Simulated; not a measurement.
# Cd2Sb2Sr, PBE: a self-consistent calculation at fixed positions

Program: an electronic-structure code (development build), plane waves with its own PAW datasets. The cell is a known structure type with other elements put in, then strained and with its atoms displaced. It was generated, and needn't be a real material.

## Input

Lengths are in Å, energies in eV and positions fractional. Keys for the starting density, mixing and convergence are left out.

```yaml
crystal:
  lattice:
    - [4.52682, 0.218379, -0.051365]
    - [-2.074288, 4.198917, 0.095832]
    - [-0.085572, 0.134946, 7.974357]
  atoms:
    - { symbol: Cd, position: [0.306284, 0.677019, 0.615447] }
    - { symbol: Cd, position: [0.596139, 0.311012, 0.388631] }
    - { symbol: Sb, position: [0.305529, 0.584119, 0.306203] }
    - { symbol: Sb, position: [0.611365, 0.30316, 0.740206] }
    - { symbol: Sr, position: [0.990349, 0.011089, 0.00684] }
kpoints:
  mp_grid: { grid: [4, 4, 3], shift: [0.5, 0.5, 0.0] }
magnetization:
  spin_polarized: false
scf:
  occupations: { method: fermi_dirac }
  lower_state_search: "off"
hamiltonian:
  pseudopotentials: { kind: paw }
  xc: pbe
basis:
  ecutwfc: 420
```

## Result

- Free energy: -33022.1389 eV per cell, -6604.4278 eV per atom (its zero depends on the PAW datasets)
- Energy extrapolated to zero smearing: -33022.1343 eV per cell
- Valence electrons: 80
- k-points at the start of the run: 24
- Spin: not polarised

Electrons near each atom are the smooth valence density's integral over a sphere (radii in Å: Cd 1.40, Sb 1.40, Sr 1.40). The spheres may overlap, only waves up to 11 Å⁻¹ are summed, and the values aren't ionic charges.

| Atom | Electrons |
|---|---|
| Cd 1 | 18.86 |
| Cd 2 | 19.04 |
| Sb 3 | 13.52 |
| Sb 4 | 13.23 |
| Sr 5 | 7.97 |

Long-wave Fourier components of the smooth valence density, as its integral over the cell times exp(-iG·r), in electrons:

| h k l | d, Å | Re | Im |
|---|---|---|---|
| 0 0 1 | 7.969 | -25.3 | 0.84 |
| 0 1 0 | 4.292 | -20.4 | -5.98 |
| 1 0 0 | 4.155 | -24.8 | -8.87 |
| 0 0 2 | 3.985 | -8.63 | 5.11 |
| 1 -1 0 | 3.850 | -13.9 | -2.51 |
| 0 1 1 | 3.835 | 15.5 | 3.01 |
| 0 1 -1 | 3.725 | 21.7 | -5.10 |
| 1 0 -1 | 3.693 | 21.7 | 7.68 |
| 1 0 1 | 3.676 | 19.8 | 7.05 |
| 1 -1 -1 | 3.517 | 13.9 | 7.65 |
| 1 -1 1 | 3.418 | 18.1 | -5.85 |
| 0 1 2 | 2.972 | 31.9 | -0.12 |
| 1 0 -2 | 2.884 | 24.3 | 8.33 |
| 0 1 -2 | 2.871 | -8.50 | 7.70 |

This state isn't known to be the ground state.
